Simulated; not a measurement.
# Pd2Mn2Mo2O8, r2SCAN: a self-consistent calculation at fixed positions

Program: an electronic-structure code (development build), plane waves with its own PAW datasets. The cell is a known structure type with other elements put in, at an estimated volume. It was generated, and needn't be a real material.

## Input

Lengths are in Å, energies in eV and positions fractional. Keys for the starting density, mixing and convergence are left out.

```yaml
crystal:
  lattice:
    - [2.909631, 4.428049, 0.0]
    - [2.909631, -4.428049, 0.0]
    - [0.0, 0.0, -6.445735]
  atoms:
    - { symbol: Pd, position: [0.3223, 0.6777, 0.25] }
    - { symbol: Pd, position: [0.6777, 0.3223, 0.75] }
    - { symbol: Mn, position: [0.0, 0.0, 0.5] }
    - { symbol: Mn, position: [0.0, 0.0, 0.0] }
    - { symbol: Mo, position: [0.64184, 0.35816, 0.25] }
    - { symbol: Mo, position: [0.35816, 0.64184, 0.75] }
    - { symbol: O, position: [0.7221, 0.7725, 0.75] }
    - { symbol: O, position: [0.2779, 0.2275, 0.25] }
    - { symbol: O, position: [0.7725, 0.7221, 0.25] }
    - { symbol: O, position: [0.2275, 0.2779, 0.75] }
    - { symbol: O, position: [0.2438, 0.7562, 0.5375] }
    - { symbol: O, position: [0.7562, 0.2438, 0.0375] }
    - { symbol: O, position: [0.7562, 0.2438, 0.4625] }
    - { symbol: O, position: [0.2438, 0.7562, 0.9625] }
kpoints:
  mp_grid: { grid: [4, 4, 3], shift: [0.0, 0.0, 0.5] }
magnetization:
  spin_polarized: false
scf:
  occupations: { method: fermi_dirac }
  lower_state_search: "off"
hamiltonian:
  pseudopotentials: { kind: paw }
  xc: r2scan
basis:
  ecutwfc: 500
```

## Result

- Free energy: -36255.2065 eV per cell, -2589.6576 eV per atom (its zero depends on the PAW datasets)
- Energy extrapolated to zero smearing: -36255.0173 eV per cell
- Valence electrons: 142
- k-points at the start of the run: 14
- Spin: not polarised

Electrons near each atom are the smooth valence density's integral over a sphere (radii in Å: Pd 1.40, Mn 1.40, Mo 1.40, O 0.95). The spheres may overlap, only waves up to 11 Å⁻¹ are summed, and the values aren't ionic charges.

| Atom | Electrons |
|---|---|
| Pd 1 | 17.58 |
| Pd 2 | 17.58 |
| Mn 3 | 14.23 |
| Mn 4 | 14.23 |
| Mo 5 | 14.92 |
| Mo 6 | 14.92 |
| O 7 | 5.82 |
| O 8 | 5.82 |
| O 9 | 5.82 |
| O 10 | 5.82 |
| O 11 | 5.91 |
| O 12 | 5.91 |
| O 13 | 5.91 |
| O 14 | 5.91 |

Long-wave Fourier components of the smooth valence density, as its integral over the cell times exp(-iG·r), in electrons:

| h k l | d, Å | Re | Im |
|---|---|---|---|
| 0 1 0 | 4.863 | -0.58 | 0.00 |
| 1 0 0 | 4.863 | -0.58 | 0.00 |
| 1 -1 0 | 4.428 | 1.51 | 0.00 |
| 0 1 1 | 3.882 | 5.44 | 0.00 |
| 0 1 -1 | 3.882 | -5.44 | 0.00 |
| 1 0 1 | 3.882 | -5.44 | 0.00 |
| 1 0 -1 | 3.882 | 5.44 | 0.00 |
| 1 -1 1 | 3.650 | -2.22 | 0.00 |
| 1 -1 -1 | 3.650 | 2.22 | 0.00 |
| 0 0 2 | 3.223 | -21.5 | 0.00 |
| 1 1 0 | 2.910 | 57.5 | 0.00 |
| 0 1 2 | 2.687 | 38.2 | 0.00 |
| 0 1 -2 | 2.687 | 38.2 | 0.00 |
| 1 0 2 | 2.687 | 38.2 | 0.00 |

This state isn't known to be the ground state.
